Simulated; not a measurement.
# S15Nb8Sn8, LDA: a self-consistent calculation at fixed positions

Program: an electronic-structure code (development build), plane waves with its own PAW datasets. The cell is a crystal's, with a point defect. It was generated, and needn't be a real material.

## Input

Lengths are in Å, energies in eV and positions fractional. Keys for the starting density, mixing and convergence are left out.

```yaml
crystal:
  lattice:
    - [4.977198, 2.871412, 0.005617]
    - [-3.318581, 5.743603, 0.004629]
    - [3.326872, 0.018752, 17.308189]
  atoms:
    - { symbol: S, position: [0.415404, 0.306071, 0.154058] }
    - { symbol: S, position: [0.402932, 0.78583, 0.161689] }
    - { symbol: S, position: [0.960789, 0.051306, 0.147259] }
    - { symbol: S, position: [0.927897, 0.527564, 0.164887] }
    - { symbol: S, position: [0.163251, 0.412407, 0.668822] }
    - { symbol: S, position: [0.175132, 0.931531, 0.659298] }
    - { symbol: S, position: [0.671951, 0.17493, 0.660098] }
    - { symbol: S, position: [0.68034, 0.651785, 0.653874] }
    - { symbol: S, position: [0.339049, 0.320588, 0.349982] }
    - { symbol: S, position: [0.345155, 0.816181, 0.336477] }
    - { symbol: S, position: [0.817507, 0.584594, 0.34376] }
    - { symbol: S, position: [0.069951, 0.472415, 0.838471] }
    - { symbol: S, position: [0.076209, 0.944954, 0.837694] }
    - { symbol: S, position: [0.596526, 0.19725, 0.834408] }
    - { symbol: S, position: [0.558607, 0.717134, 0.842829] }
    - { symbol: Nb, position: [0.041671, 0.360861, 0.250332] }
    - { symbol: Nb, position: [0.048865, 0.810705, 0.253671] }
    - { symbol: Nb, position: [0.529402, 0.071089, 0.242903] }
    - { symbol: Nb, position: [0.543103, 0.522889, 0.240557] }
    - { symbol: Nb, position: [0.469738, 0.440131, 0.744172] }
    - { symbol: Nb, position: [0.449059, 0.947089, 0.752411] }
    - { symbol: Nb, position: [0.965408, 0.175314, 0.747982] }
    - { symbol: Nb, position: [0.964101, 0.678014, 0.74824] }
    - { symbol: Sn, position: [0.991003, 0.007464, 0.002963] }
    - { symbol: Sn, position: [0.021649, 0.497569, 0.997126] }
    - { symbol: Sn, position: [0.50026, 0.24683, 0.994531] }
    - { symbol: Sn, position: [0.484725, 0.748937, 0.005713] }
    - { symbol: Sn, position: [0.254471, 0.372236, 0.497272] }
    - { symbol: Sn, position: [0.243762, 0.864758, 0.497742] }
    - { symbol: Sn, position: [0.752883, 0.124012, 0.508723] }
    - { symbol: Sn, position: [0.766903, 0.638522, 0.498633] }
kpoints:
  mp_grid: { grid: [3, 3, 1], shift: [0.0, 0.0, 0.0] }
magnetization:
  spin_polarized: false
scf:
  occupations: { method: fermi_dirac }
  lower_state_search: "off"
hamiltonian:
  pseudopotentials: { kind: paw }
  xc: lda
basis:
  ecutwfc: 420
```

## Result

- Free energy: -95643.3014 eV per cell, -3085.2678 eV per atom (its zero depends on the PAW datasets)
- Energy extrapolated to zero smearing: -95643.0642 eV per cell
- Valence electrons: 306
- k-points at the start of the run: 5
- Spin: not polarised

Electrons near each atom are the smooth valence density's integral over a sphere (radii in Å: S 1.32, Nb 1.40, Sn 1.40). The spheres may overlap, only waves up to 11 Å⁻¹ are summed, and the values aren't ionic charges.

| Atom | Electrons |
|---|---|
| S 1 | 5.64 |
| S 2 | 5.53 |
| S 3 | 5.32 |
| S 4 | 5.75 |
| S 5 | 5.66 |
| S 6 | 5.53 |
| S 7 | 5.55 |
| S 8 | 5.44 |
| S 9 | 5.40 |
| S 10 | 5.41 |
| S 11 | 5.51 |
| S 12 | 5.48 |
| S 13 | 5.54 |
| S 14 | 5.55 |
| S 15 | 5.40 |
| Nb 16 | 11.71 |
| Nb 17 | 11.43 |
| Nb 18 | 11.32 |
| Nb 19 | 11.69 |
| Nb 20 | 11.61 |
| Nb 21 | 11.59 |
| Nb 22 | 11.73 |
| Nb 23 | 11.64 |
| Sn 24 | 12.18 |
| Sn 25 | 12.12 |
| Sn 26 | 12.14 |
| Sn 27 | 12.13 |
| Sn 28 | 12.15 |
| Sn 29 | 12.13 |
| Sn 30 | 12.13 |
| Sn 31 | 12.17 |

Long-wave Fourier components of the smooth valence density, as its integral over the cell times exp(-iG·r), in electrons:

| h k l | d, Å | Re | Im |
|---|---|---|---|
| 0 0 1 | 17.306 | 3.48 | 5.79 |
| 0 0 2 | 8.653 | -25.6 | -8.39 |
| 0 1 0 | 6.604 | -8.36 | 0.77 |
| 0 1 -1 | 6.373 | 0.15 | -11.7 |
| 0 1 1 | 5.986 | 5.29 | 6.04 |
| 0 0 3 | 5.769 | -5.87 | -1.94 |
| 1 0 1 | 5.670 | -6.69 | 2.14 |
| 1 0 0 | 5.667 | -0.37 | -9.06 |
| 0 1 -2 | 5.505 | 11.0 | 4.58 |
| 1 0 2 | 5.147 | 6.09 | 1.10 |
| 1 0 -1 | 5.139 | 5.27 | -3.97 |
| 0 1 2 | 5.027 | 1.60 | -2.51 |
| 0 1 -3 | 4.562 | -5.66 | 2.74 |
| 1 0 3 | 4.426 | -4.71 | -4.75 |

This state isn't known to be the ground state.
